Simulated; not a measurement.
# Rh3Pa, PBE: a self-consistent calculation at fixed positions

Program: an electronic-structure code (development build), plane waves with its own PAW datasets. The cell is strained, with displaced atoms. It was generated, and needn't be a real material.

## Input

Lengths are in Å, energies in eV and positions fractional. Keys for the starting density, mixing and convergence are left out.

```yaml
crystal:
  lattice:
    - [3.945028, -0.018878, -0.124454]
    - [-0.018878, 4.241188, -0.019938]
    - [-0.124454, -0.019938, 4.039904]
  atoms:
    - { symbol: Rh, position: [0.978971, 0.535664, 0.496861] }
    - { symbol: Rh, position: [0.530327, 0.04132, 0.477529] }
    - { symbol: Rh, position: [0.500618, 0.53195, 0.012252] }
    - { symbol: Pa, position: [0.012024, 0.012598, 0.956288] }
kpoints:
  mp_grid: { grid: [5, 4, 5], shift: [0.0, 0.0, 0.0] }
magnetization:
  spin_polarized: false
scf:
  occupations: { method: fermi_dirac }
  lower_state_search: "off"
hamiltonian:
  pseudopotentials: { kind: paw }
  xc: pbe
basis:
  ecutwfc: 420
```

## Result

- Free energy: -32859.6133 eV per cell, -8214.9033 eV per atom (its zero depends on the PAW datasets)
- Energy extrapolated to zero smearing: -32859.5481 eV per cell
- Valence electrons: 64
- k-points at the start of the run: 51
- Spin: not polarised

Electrons near each atom are the smooth valence density's integral over a sphere (radii in Å: Rh 1.40, Pa 1.40). The spheres may overlap, only waves up to 11 Å⁻¹ are summed, and the values aren't ionic charges.

| Atom | Electrons |
|---|---|
| Rh 1 | 16.38 |
| Rh 2 | 16.44 |
| Rh 3 | 16.37 |
| Pa 4 | 9.95 |

Long-wave Fourier components of the smooth valence density, as its integral over the cell times exp(-iG·r), in electrons:

| h k l | d, Å | Re | Im |
|---|---|---|---|
| 0 1 0 | 4.241 | -5.66 | 1.63 |
| 0 0 1 | 4.034 | -6.04 | -1.11 |
| 1 0 0 | 3.939 | -5.79 | 3.66 |
| 0 1 -1 | 2.938 | -5.70 | 1.31 |
| 1 0 -1 | 2.910 | -6.77 | -6.88 |
| 0 1 1 | 2.908 | -5.86 | 2.85 |
| 1 -1 0 | 2.900 | -5.54 | -2.28 |
| 1 1 0 | 2.872 | -5.20 | 2.72 |
| 1 0 1 | 2.734 | -5.93 | -0.40 |
| 1 1 -1 | 2.400 | 26.6 | -7.97 |
| 1 -1 -1 | 2.400 | 27.5 | 3.75 |
| 1 -1 1 | 2.312 | 26.1 | 6.36 |
| 1 1 1 | 2.284 | 25.7 | -4.97 |
| 0 2 0 | 2.120 | 21.5 | -9.91 |

This state isn't known to be the ground state.
